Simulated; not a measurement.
# O6Ba2YRu, PBEsol: a self-consistent calculation at fixed positions

Program: an electronic-structure code (development build), plane waves with its own PAW datasets. The cell matches entry 1529601 of the Crystallography Open Database, at 1.008 times its volume per atom.

## Input

Lengths are in Å, energies in eV and positions fractional. Keys for the starting density, mixing and convergence are left out.

```yaml
crystal:
  lattice:
    - [0.0, 4.180207, 4.180207]
    - [4.180207, 0.0, 4.180207]
    - [4.180207, 4.180207, 0.0]
  atoms:
    - { symbol: O, position: [0.7343, 0.2657, 0.2657] }
    - { symbol: O, position: [0.2657, 0.7343, 0.2657] }
    - { symbol: O, position: [0.2657, 0.7343, 0.7343] }
    - { symbol: O, position: [0.7343, 0.2657, 0.7343] }
    - { symbol: O, position: [0.2657, 0.2657, 0.7343] }
    - { symbol: O, position: [0.7343, 0.7343, 0.2657] }
    - { symbol: Ba, position: [0.25, 0.25, 0.25] }
    - { symbol: Ba, position: [0.75, 0.75, 0.75] }
    - { symbol: "Y", position: [0.0, 0.0, 0.0] }
    - { symbol: Ru, position: [0.5, 0.5, 0.5] }
kpoints:
  mp_grid: { grid: [4, 4, 4], shift: [0.0, 0.0, 0.0] }
magnetization:
  spin_polarized: false
scf:
  occupations: { method: fermi_dirac }
  lower_state_search: "off"
hamiltonian:
  pseudopotentials: { kind: paw }
  xc: pbesol
basis:
  ecutwfc: 420
```

## Result

- Free energy: -24711.7907 eV per cell, -2471.1791 eV per atom (its zero depends on the PAW datasets)
- Energy extrapolated to zero smearing: -24711.6724 eV per cell
- Valence electrons: 83
- k-points at the start of the run: 8
- Spin: not polarised

Electrons near each atom are the smooth valence density's integral over a sphere (radii in Å: O 0.95, Ba 1.40, Y 1.40, Ru 1.40). The spheres may overlap, only waves up to 11 Å⁻¹ are summed, and the values aren't ionic charges.

| Atom | Electrons |
|---|---|
| O 1 | 5.65 |
| O 2 | 5.65 |
| O 3 | 5.65 |
| O 4 | 5.65 |
| O 5 | 5.65 |
| O 6 | 5.65 |
| Ba 7 | 7.36 |
| Ba 8 | 7.36 |
| Y 9 | 9.24 |
| Ru 10 | 15.89 |

Long-wave Fourier components of the smooth valence density, as its integral over the cell times exp(-iG·r), in electrons:

| h k l | d, Å | Re | Im |
|---|---|---|---|
| 0 0 1 | 4.827 | -8.02 | 0.00 |
| 0 1 0 | 4.827 | -8.02 | 0.00 |
| 1 0 0 | 4.827 | -8.02 | 0.00 |
| 1 1 1 | 4.827 | -8.02 | 0.00 |
| 0 1 1 | 4.180 | 18.7 | 0.00 |
| 1 0 1 | 4.180 | 18.7 | 0.00 |
| 1 1 0 | 4.180 | 18.7 | 0.00 |
| 1 2 1 | 2.956 | 12.5 | 0.00 |
| 2 1 1 | 2.956 | 12.5 | 0.00 |
| 0 1 -1 | 2.956 | 12.5 | 0.00 |
| 1 0 -1 | 2.956 | 12.5 | 0.00 |
| 1 1 2 | 2.956 | 12.5 | 0.00 |
| 1 -1 0 | 2.956 | 12.5 | 0.00 |
| 0 1 2 | 2.521 | -2.89 | 0.00 |

This state isn't known to be the ground state.
